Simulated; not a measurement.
# Si2Y2AlRu2PrGa, PBEsol: a self-consistent calculation at fixed positions

Program: an electronic-structure code (development build), plane waves with its own PAW datasets. The cell is a stack of two films. It was generated, and needn't be a real material.

## Input

Lengths are in Å, energies in eV and positions fractional. Keys for the starting density, mixing and convergence are left out.

```yaml
crystal:
  lattice:
    - [5.241803, -0.078611, -0.075526]
    - [-2.005327, 3.933248, 0.060953]
    - [-0.136669, 0.07811, 9.335296]
  atoms:
    - { symbol: Si, position: [0.760819, 0.591649, 0.105993] }
    - { symbol: Si, position: [0.375398, 0.443152, 0.43332] }
    - { symbol: "Y", position: [0.203431, 0.338123, 0.120636] }
    - { symbol: "Y", position: [0.984972, 0.733164, 0.43209] }
    - { symbol: Al, position: [0.57308, 0.001775, 0.285234] }
    - { symbol: Ru, position: [0.05767, 0.732654, 0.736348] }
    - { symbol: Ru, position: [0.711697, 0.066819, 0.936227] }
    - { symbol: Pr, position: [0.696621, 0.051496, 0.650422] }
    - { symbol: Ga, position: [0.419235, 0.448293, 0.852798] }
kpoints:
  mp_grid: { grid: [4, 5, 2], shift: [0.5, 0.5, 0.0] }
magnetization:
  spin_polarized: false
scf:
  occupations: { method: fermi_dirac }
  lower_state_search: "off"
hamiltonian:
  pseudopotentials: { kind: paw }
  xc: pbesol
basis:
  ecutwfc: 420
```

## Result

- Free energy: -31575.6211 eV per cell, -3508.4023 eV per atom (its zero depends on the PAW datasets)
- Energy extrapolated to zero smearing: -31575.4035 eV per cell
- Valence electrons: 91
- k-points at the start of the run: 20
- Spin: not polarised

Electrons near each atom are the smooth valence density's integral over a sphere (radii in Å: Si 1.40, Y 1.40, Al 1.40, Ru 1.40, Pr 1.40, Ga 1.40). The spheres may overlap, only waves up to 11 Å⁻¹ are summed, and the values aren't ionic charges.

| Atom | Electrons |
|---|---|
| Si 1 | 3.28 |
| Si 2 | 3.27 |
| Y 3 | 9.06 |
| Y 4 | 9.04 |
| Al 5 | 2.00 |
| Ru 6 | 14.90 |
| Ru 7 | 15.04 |
| Pr 8 | 10.60 |
| Ga 9 | 12.03 |

Long-wave Fourier components of the smooth valence density, as its integral over the cell times exp(-iG·r), in electrons:

| h k l | d, Å | Re | Im |
|---|---|---|---|
| 0 0 1 | 9.331 | 10.4 | 23.3 |
| 0 0 2 | 4.666 | -3.22 | 7.33 |
| 1 0 0 | 4.634 | 3.57 | 5.57 |
| 1 0 -1 | 4.181 | -5.23 | 2.99 |
| 1 0 1 | 4.120 | -16.5 | -1.01 |
| 1 -1 0 | 4.063 | -1.09 | 4.80 |
| 0 1 0 | 3.902 | 0.35 | 2.59 |
| 1 -1 -1 | 3.771 | 4.29 | 21.6 |
| 1 -1 1 | 3.682 | 6.05 | 7.64 |
| 0 1 1 | 3.621 | -7.45 | -10.4 |
| 0 1 -1 | 3.580 | 4.06 | -18.0 |
| 1 0 -2 | 3.318 | -2.74 | 17.5 |
| 1 0 2 | 3.258 | -6.49 | 1.57 |
| 1 -1 -2 | 3.115 | -1.86 | 3.92 |

This state isn't known to be the ground state.
